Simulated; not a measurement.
# Ge3Pd3Mn3, PBE: a self-consistent calculation at fixed positions

Program: an electronic-structure code (development build), plane waves with its own PAW datasets. The cell is strained, with displaced atoms. It was generated, and needn't be a real material.

## Input

Lengths are in Å, energies in eV and positions fractional. Keys for the starting density, mixing and convergence are left out.

```yaml
crystal:
  lattice:
    - [3.398134, 5.793966, -0.019678]
    - [-3.396182, 5.792839, 0.010955]
    - [-0.016504, -0.002714, 3.566877]
  atoms:
    - { symbol: Ge, position: [0.379097, 0.347216, 0.901886] }
    - { symbol: Ge, position: [0.677634, 0.684711, 0.018626] }
    - { symbol: Ge, position: [0.006468, 0.949119, 0.513404] }
    - { symbol: Pd, position: [0.25696, 0.716209, 0.967483] }
    - { symbol: Pd, position: [0.755291, 0.988738, 0.941001] }
    - { symbol: Pd, position: [0.004142, 0.256738, 0.966496] }
    - { symbol: Mn, position: [0.613935, 0.378335, 0.496843] }
    - { symbol: Mn, position: [0.41675, 0.009878, 0.40206] }
    - { symbol: Mn, position: [0.98436, 0.617346, 0.582777] }
kpoints:
  mp_grid: { grid: [3, 3, 5], shift: [0.5, 0.0, 0.0] }
magnetization:
  spin_polarized: false
scf:
  occupations: { method: fermi_dirac }
  lower_state_search: "off"
hamiltonian:
  pseudopotentials: { kind: paw }
  xc: pbe
basis:
  ecutwfc: 420
```

## Result

- Free energy: -45496.2604 eV per cell, -5055.1400 eV per atom (its zero depends on the PAW datasets)
- Energy extrapolated to zero smearing: -45495.9622 eV per cell
- Valence electrons: 141
- k-points at the start of the run: 23
- Spin: not polarised

Electrons near each atom are the smooth valence density's integral over a sphere (radii in Å: Ge 1.40, Pd 1.40, Mn 1.40). The spheres may overlap, only waves up to 11 Å⁻¹ are summed, and the values aren't ionic charges.

| Atom | Electrons |
|---|---|
| Ge 1 | 13.48 |
| Ge 2 | 13.19 |
| Ge 3 | 13.66 |
| Pd 4 | 17.64 |
| Pd 5 | 17.78 |
| Pd 6 | 17.22 |
| Mn 7 | 14.37 |
| Mn 8 | 14.16 |
| Mn 9 | 14.57 |

Long-wave Fourier components of the smooth valence density, as its integral over the cell times exp(-iG·r), in electrons:

| h k l | d, Å | Re | Im |
|---|---|---|---|
| 1 0 0 | 5.862 | 5.28 | 5.13 |
| 0 1 0 | 5.860 | 5.28 | 4.79 |
| 1 1 0 | 5.793 | 6.60 | 11.6 |
| 0 0 1 | 3.567 | 15.8 | 14.9 |
| 1 -1 0 | 3.397 | 3.08 | -2.17 |
| 2 1 0 | 3.358 | 3.63 | -9.86 |
| 1 2 0 | 3.357 | -6.94 | 0.57 |
| 1 0 -1 | 3.059 | -1.74 | -11.2 |
| 0 1 1 | 3.056 | -2.67 | -6.67 |
| 1 1 -1 | 3.039 | 12.6 | -6.76 |
| 0 1 -1 | 3.037 | -5.02 | 9.67 |
| 1 0 1 | 3.035 | -2.36 | 9.61 |
| 1 1 1 | 3.035 | -16.9 | 0.84 |
| 2 0 0 | 2.931 | 9.41 | 3.16 |

This state isn't known to be the ground state.
